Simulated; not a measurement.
# F6NaPb, a composed functional: a self-consistent calculation at fixed positions

Program: an electronic-structure code (development build), plane waves with its own PAW datasets. The cell is a known structure type with other elements put in, then strained and with its atoms displaced. It was generated, and needn't be a real material.

## Input

Lengths are in Å, energies in eV and positions fractional. Keys for the starting density, mixing and convergence are left out.

```yaml
crystal:
  lattice:
    - [-0.016229, 4.092071, 4.099303]
    - [4.122735, -0.021886, 4.10496]
    - [4.176105, 4.151097, -0.075256]
  atoms:
    - { symbol: F, position: [0.691381, 0.273723, 0.288383] }
    - { symbol: F, position: [0.270551, 0.728047, 0.287025] }
    - { symbol: F, position: [0.241476, 0.754956, 0.76338] }
    - { symbol: F, position: [0.744447, 0.276487, 0.746522] }
    - { symbol: F, position: [0.281439, 0.220504, 0.753285] }
    - { symbol: F, position: [0.745533, 0.727343, 0.257913] }
    - { symbol: Na, position: [0.457408, 0.483491, 0.523496] }
    - { symbol: Pb, position: [0.054259, 0.984254, 0.978232] }
kpoints:
  mp_grid: { grid: [4, 4, 4], shift: [0.5, 0.5, 0.5] }
magnetization:
  spin_polarized: false
scf:
  occupations: { method: fermi_dirac }
  lower_state_search: "off"
hamiltonian:
  pseudopotentials: { kind: paw }
  xc: { exchange: r2scan, correlation: pbesol }
basis:
  ecutwfc: 500
```

## Result

- Free energy: -18288.6465 eV per cell, -2286.0808 eV per atom (its zero depends on the PAW datasets)
- Energy extrapolated to zero smearing: -18288.5159 eV per cell
- Valence electrons: 65
- k-points at the start of the run: 32
- Spin: not polarised

Electrons near each atom are the smooth valence density's integral over a sphere (radii in Å: F 0.96, Na 1.40, Pb 1.40). The spheres may overlap, only waves up to 11 Å⁻¹ are summed, and the values aren't ionic charges.

| Atom | Electrons |
|---|---|
| F 1 | 6.57 |
| F 2 | 6.69 |
| F 3 | 6.81 |
| F 4 | 6.61 |
| F 5 | 6.81 |
| F 6 | 6.55 |
| Na 7 | 9.93 |
| Pb 8 | 12.19 |

Long-wave Fourier components of the smooth valence density, as its integral over the cell times exp(-iG·r), in electrons:

| h k l | d, Å | Re | Im |
|---|---|---|---|
| 0 0 1 | 4.856 | -0.34 | 2.89 |
| 0 1 0 | 4.774 | 0.01 | 0.35 |
| 1 0 0 | 4.765 | -2.34 | -5.71 |
| 1 1 1 | 4.740 | 1.11 | -2.70 |
| 0 1 1 | 4.157 | 29.3 | 5.05 |
| 1 1 0 | 4.139 | 28.3 | 0.22 |
| 1 0 1 | 4.132 | 29.1 | -0.03 |
| 1 0 -1 | 2.958 | 2.76 | -3.34 |
| 0 1 -1 | 2.953 | 3.43 | -0.95 |
| 1 1 2 | 2.943 | 3.76 | 5.91 |
| 1 -1 0 | 2.918 | 2.78 | -7.41 |
| 1 2 1 | 2.909 | 2.74 | -0.64 |
| 2 1 1 | 2.896 | 1.70 | 4.51 |
| 0 1 2 | 2.526 | 0.14 | 2.73 |

This state isn't known to be the ground state.
